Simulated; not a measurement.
# TiS2Li, revPBE0: a self-consistent calculation at fixed positions

Program: an electronic-structure code (development build), plane waves with its own PAW datasets. The cell is strained, with displaced atoms. It was generated, and needn't be a real material.

## Input

Lengths are in Å, energies in eV and positions fractional. Keys for the starting density, mixing and convergence are left out.

```yaml
crystal:
  lattice:
    - [3.352668, 0.033581, -0.030956]
    - [-1.647252, 3.032747, -0.009117]
    - [-0.051767, -0.047491, 5.707167]
  atoms:
    - { symbol: Ti, position: [0.957158, 0.959869, 0.041632], spin: 1.0 }
    - { symbol: S, position: [0.368204, 0.769202, 0.208095] }
    - { symbol: S, position: [0.594511, 0.284065, 0.756029] }
    - { symbol: Li, position: [0.039948, 0.137162, 0.512607] }
kpoints:
  mp_grid: { grid: [6, 6, 3], shift: [0, 0, 0] }
magnetization:
  spin_polarized: true
scf:
  occupations: { method: fermi_dirac, width: 0.0205 }
hamiltonian:
  pseudopotentials: { kind: paw }
  xc: revpbe0
basis:
  ecutwfc: 420
```

## Result

- Free energy: -4519.3552 eV per cell, -1129.8388 eV per atom (its zero depends on the PAW datasets)
- Energy extrapolated to zero smearing: -4519.3552 eV per cell
- Valence electrons: 27
- k-points at the start of the run: 56
- Spin: collinear
- Total spin moment of the cell: about 1.0 μB

Electrons near each atom are the smooth valence density's integral over a sphere (radii in Å: Ti 1.40, S 1.32, Li 1.40). The spheres may overlap, only waves up to 11 Å⁻¹ are summed, and the values aren't ionic charges. The spin moments are the program's own, from other spheres that don't overlap.

| Atom | Electrons | Spin moment, μB |
|---|---|---|
| Ti 1 | 11.76 | 0.60 |
| S 2 | 6.03 | -0.02 |
| S 3 | 5.51 | -0.01 |
| Li 4 | 3.20 | 0.01 |

Long-wave Fourier components of the smooth valence density, as its integral over the cell times exp(-iG·r), in electrons:

| h k l | d, Å | Re | Im |
|---|---|---|---|
| 0 0 1 | 5.706 | 8.77 | -2.16 |
| 0 1 0 | 3.049 | 8.19 | 0.47 |
| 1 0 0 | 2.962 | 4.76 | 0.99 |
| 1 -1 0 | 2.914 | 5.59 | 0.26 |
| 0 0 2 | 2.853 | 3.23 | -4.92 |
| 0 1 -1 | 2.707 | 0.37 | 5.90 |
| 0 1 1 | 2.671 | 9.84 | 1.16 |
| 1 0 -1 | 2.655 | 6.12 | 3.60 |
| 1 0 1 | 2.603 | 1.82 | -0.10 |
| 1 -1 -1 | 2.603 | 1.39 | 0.07 |
| 1 -1 1 | 2.587 | 7.18 | -1.35 |
| 0 1 -2 | 2.100 | 4.24 | 2.89 |
| 1 0 -2 | 2.079 | 6.82 | 3.25 |
| 0 1 2 | 2.067 | 6.30 | -2.73 |

This state isn't known to be the ground state. A hybrid can settle in a wrong state on a partly filled d or f shell, so these values are doubtful.
